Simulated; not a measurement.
# Lu4Au4Ge4, r2SCAN: a self-consistent calculation at fixed positions

Program: an electronic-structure code (development build), plane waves with its own PAW datasets. The cell is a known structure type with other elements put in, at an estimated volume. It was generated, and needn't be a real material.

## Input

Lengths are in Å, energies in eV and positions fractional. Keys for the starting density, mixing and convergence are left out.

```yaml
crystal:
  lattice:
    - [6.933776, 0.0, 0.0]
    - [0.0, 4.140408, 0.0]
    - [0.0, 0.0, 7.929332]
  atoms:
    - { symbol: Lu, position: [0.01789, 0.25, 0.67656] }
    - { symbol: Lu, position: [0.48211, 0.75, 0.17656] }
    - { symbol: Lu, position: [0.51789, 0.25, 0.82344] }
    - { symbol: Lu, position: [0.98211, 0.75, 0.32344] }
    - { symbol: Au, position: [0.15738, 0.25, 0.06922] }
    - { symbol: Au, position: [0.34262, 0.75, 0.56922] }
    - { symbol: Au, position: [0.65738, 0.25, 0.43078] }
    - { symbol: Au, position: [0.84262, 0.75, 0.93078] }
    - { symbol: Ge, position: [0.27997, 0.25, 0.38311] }
    - { symbol: Ge, position: [0.22003, 0.75, 0.88311] }
    - { symbol: Ge, position: [0.77997, 0.25, 0.11689] }
    - { symbol: Ge, position: [0.72003, 0.75, 0.61689] }
kpoints:
  mp_grid: { grid: [3, 4, 3], shift: [0.0, 0.5, 0.0] }
magnetization:
  spin_polarized: false
scf:
  occupations: { method: fermi_dirac }
  lower_state_search: "off"
hamiltonian:
  pseudopotentials: { kind: paw }
  xc: r2scan
basis:
  ecutwfc: 500
```

## Result

- Free energy: -128849.6082 eV per cell, -10737.4673 eV per atom (its zero depends on the PAW datasets)
- Energy extrapolated to zero smearing: -128849.5510 eV per cell
- Valence electrons: 232
- k-points at the start of the run: 8
- Spin: not polarised

Electrons near each atom are the smooth valence density's integral over a sphere (radii in Å: Lu 1.40, Au 1.40, Ge 1.40). The spheres may overlap, only waves up to 11 Å⁻¹ are summed, and the values aren't ionic charges.

| Atom | Electrons |
|---|---|
| Lu 1 | 22.87 |
| Lu 2 | 22.87 |
| Lu 3 | 22.87 |
| Lu 4 | 22.87 |
| Au 5 | 18.11 |
| Au 6 | 18.11 |
| Au 7 | 18.11 |
| Au 8 | 18.11 |
| Ge 9 | 13.27 |
| Ge 10 | 13.27 |
| Ge 11 | 13.27 |
| Ge 12 | 13.27 |

Long-wave Fourier components of the smooth valence density, as the integral over the cell of the density times exp(-iG·r), in electrons:

| h k l | d, Å | Re | Im |
|---|---|---|---|
| 1 0 1 | 5.220 | 0.45 | 0.00 |
| 1 0 -1 | 5.220 | 0.45 | 0.00 |
| 0 0 2 | 3.965 | -6.15 | 0.00 |
| 0 1 1 | 3.670 | 16.2 | 0.00 |
| 0 1 -1 | 3.670 | -16.2 | 0.00 |
| 2 0 0 | 3.467 | 12.5 | 0.00 |
| 1 0 2 | 3.442 | 0.94 | 0.00 |
| 1 0 -2 | 3.442 | -0.94 | 0.00 |
| 1 1 1 | 3.244 | -4.79 | 0.00 |
| 1 1 -1 | 3.244 | -4.79 | 0.00 |
| 1 -1 1 | 3.244 | 4.79 | 0.00 |
| 1 -1 -1 | 3.244 | 4.79 | 0.00 |
| 2 0 1 | 3.176 | 4.99 | 0.00 |
| 2 0 -1 | 3.176 | -4.99 | 0.00 |

This state isn't known to be the ground state.
